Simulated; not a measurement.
# Si2Mn2Ca2H6Nb6, r2SCAN: a self-consistent calculation at fixed positions

Program: an electronic-structure code (development build), plane waves with its own PAW datasets. The cell is a stack of two films. It was generated, and needn't be a real material.

## Input

Lengths are in Å, energies in eV and positions fractional. Keys for the starting density, mixing and convergence are left out.

```yaml
crystal:
  lattice:
    - [3.667107, -0.006576, -0.0039]
    - [0.006465, -3.587965, 0.007146]
    - [-0.020231, -0.037701, 18.976419]
  atoms:
    - { symbol: Si, position: [0.859532, 0.271425, 0.343015] }
    - { symbol: Si, position: [0.467985, 0.934295, 0.147569] }
    - { symbol: Mn, position: [0.942275, 0.880231, 0.240057] }
    - { symbol: Mn, position: [0.446712, 0.326679, 0.24934] }
    - { symbol: Ca, position: [0.907356, 0.357282, 0.080579] }
    - { symbol: Ca, position: [0.44065, 0.801852, 0.399436] }
    - { symbol: H, position: [0.71432, 0.634921, 0.518418] }
    - { symbol: H, position: [0.195976, 0.589842, 0.685973] }
    - { symbol: H, position: [0.684649, 0.609768, 0.857698] }
    - { symbol: H, position: [0.270606, 0.110365, 0.650957] }
    - { symbol: H, position: [0.689594, 0.101252, 0.808007] }
    - { symbol: H, position: [0.139409, 0.103165, 0.976516] }
    - { symbol: Nb, position: [0.718717, 0.656751, 0.618587] }
    - { symbol: Nb, position: [0.174777, 0.608657, 0.787149] }
    - { symbol: Nb, position: [0.627117, 0.644005, 0.944611] }
    - { symbol: Nb, position: [0.15835, 0.037457, 0.557545] }
    - { symbol: Nb, position: [0.650718, 0.143308, 0.730153] }
    - { symbol: Nb, position: [0.187286, 0.097386, 0.867814] }
kpoints:
  mp_grid: { grid: [5, 5, 1], shift: [0.0, 0.0, 0.5] }
magnetization:
  spin_polarized: false
scf:
  occupations: { method: gaussian, width: 0.0186 }
  lower_state_search: "off"
hamiltonian:
  pseudopotentials: { kind: paw }
  xc: r2scan
basis:
  ecutwfc: 500
```

## Result

- Free energy: -40195.5638 eV per cell, -2233.0869 eV per atom (its zero depends on the PAW datasets)
- Energy extrapolated to zero smearing: -40195.5625 eV per cell
- Valence electrons: 142
- k-points at the start of the run: 13
- Spin: not polarised

Electrons near each atom are the smooth valence density's integral over a sphere (radii in Å: Si 1.40, Mn 1.40, Ca 1.40, H 0.66, Nb 1.40). The spheres may overlap, only waves up to 11 Å⁻¹ are summed, and the values aren't ionic charges.

| Atom | Electrons |
|---|---|
| Si 1 | 3.53 |
| Si 2 | 3.45 |
| Mn 3 | 14.59 |
| Mn 4 | 14.65 |
| Ca 5 | 8.63 |
| Ca 6 | 8.65 |
| H 7 | 0.63 |
| H 8 | 0.65 |
| H 9 | 0.74 |
| H 10 | 0.68 |
| H 11 | 0.88 |
| H 12 | 0.59 |
| Nb 13 | 11.66 |
| Nb 14 | 12.03 |
| Nb 15 | 11.40 |
| Nb 16 | 11.50 |
| Nb 17 | 11.86 |
| Nb 18 | 11.87 |

Long-wave Fourier components of the smooth valence density, as its integral over the cell times exp(-iG·r), in electrons:

| h k l | d, Å | Re | Im |
|---|---|---|---|
| 0 0 1 | 18.976 | 2.50 | 9.14 |
| 0 0 2 | 9.488 | -27.8 | 1.15 |
| 0 0 3 | 6.325 | -4.07 | 25.7 |
| 0 0 4 | 4.744 | 9.82 | -6.06 |
| 0 0 5 | 3.795 | 10.4 | -8.83 |
| 1 0 0 | 3.667 | -2.28 | 1.51 |
| 1 0 -1 | 3.602 | 1.49 | 1.71 |
| 1 0 1 | 3.599 | 6.83 | 3.60 |
| 0 1 0 | 3.588 | 6.36 | 3.10 |
| 0 1 1 | 3.528 | -12.3 | -8.27 |
| 0 1 -1 | 3.523 | -5.56 | -5.22 |
| 1 0 -2 | 3.423 | -12.2 | 9.85 |
| 1 0 2 | 3.418 | 15.3 | -6.92 |
| 0 1 2 | 3.360 | -7.74 | 9.14 |

This state isn't known to be the ground state.
